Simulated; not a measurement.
# CdF, B3LYP: a self-consistent calculation at fixed positions

Program: an electronic-structure code (development build), plane waves with its own PAW datasets. The cell is a known structure type with other elements put in, at an estimated volume. It was generated, and needn't be a real material.

## Input

Lengths are in Å, energies in eV and positions fractional. Keys for the starting density, mixing and convergence are left out.

```yaml
crystal:
  lattice:
    - [0.0, 2.755436, 2.755436]
    - [2.755436, 0.0, 2.755436]
    - [2.755436, 2.755436, 0.0]
  atoms:
    - { symbol: Cd, position: [0.0, 0.0, 0.0] }
    - { symbol: F, position: [0.5, 0.5, 0.5] }
kpoints:
  mp_grid: { grid: [3, 3, 3], shift: [0, 0, 0] }
magnetization:
  spin_polarized: false
scf:
  occupations: { method: methfessel_paxton, width: 0.2785 }
hamiltonian:
  pseudopotentials: { kind: paw }
  xc: b3lyp
basis:
  ecutwfc: 420
```

## Result

The hybrid ran on the mesh above. Its free energy and density were then corrected to a 6×6×6 mesh, by adding the change that a BLYP run showed between the two meshes.

- Free energy: -9078.7053 eV per cell, -4539.3527 eV per atom (its zero depends on the PAW datasets)
- Valence electrons: 27
- k-points at the start of the run: 4
- Spin: not polarised

Electrons near each atom are the smooth valence density's integral over a sphere (radii in Å: Cd 1.40, F 0.96). The spheres may overlap, only waves up to 11 Å⁻¹ are summed, and the values aren't ionic charges.

| Atom | Electrons |
|---|---|
| Cd 1 | 18.37 |
| F 2 | 6.64 |

Long-wave Fourier components of the smooth valence density, as its integral over the cell times exp(-iG·r), in electrons:

| h k l | d, Å | Re | Im |
|---|---|---|---|
| 0 0 1 | 3.182 | 8.24 | 0.00 |
| 0 1 0 | 3.182 | 8.24 | 0.00 |
| 1 0 0 | 3.182 | 8.24 | 0.00 |
| 1 1 1 | 3.182 | 8.24 | 0.00 |
| 0 1 1 | 2.755 | 18.0 | 0.00 |
| 1 0 1 | 2.755 | 18.0 | 0.00 |
| 1 1 0 | 2.755 | 18.0 | 0.00 |
| 0 1 -1 | 1.948 | 12.9 | 0.00 |
| 1 0 -1 | 1.948 | 12.9 | 0.00 |
| 1 1 2 | 1.948 | 12.9 | 0.00 |
| 1 2 1 | 1.948 | 12.9 | 0.00 |
| 1 -1 0 | 1.948 | 12.9 | 0.00 |
| 2 1 1 | 1.948 | 12.9 | 0.00 |
| 0 1 2 | 1.662 | 4.06 | 0.00 |

This state isn't known to be the ground state.
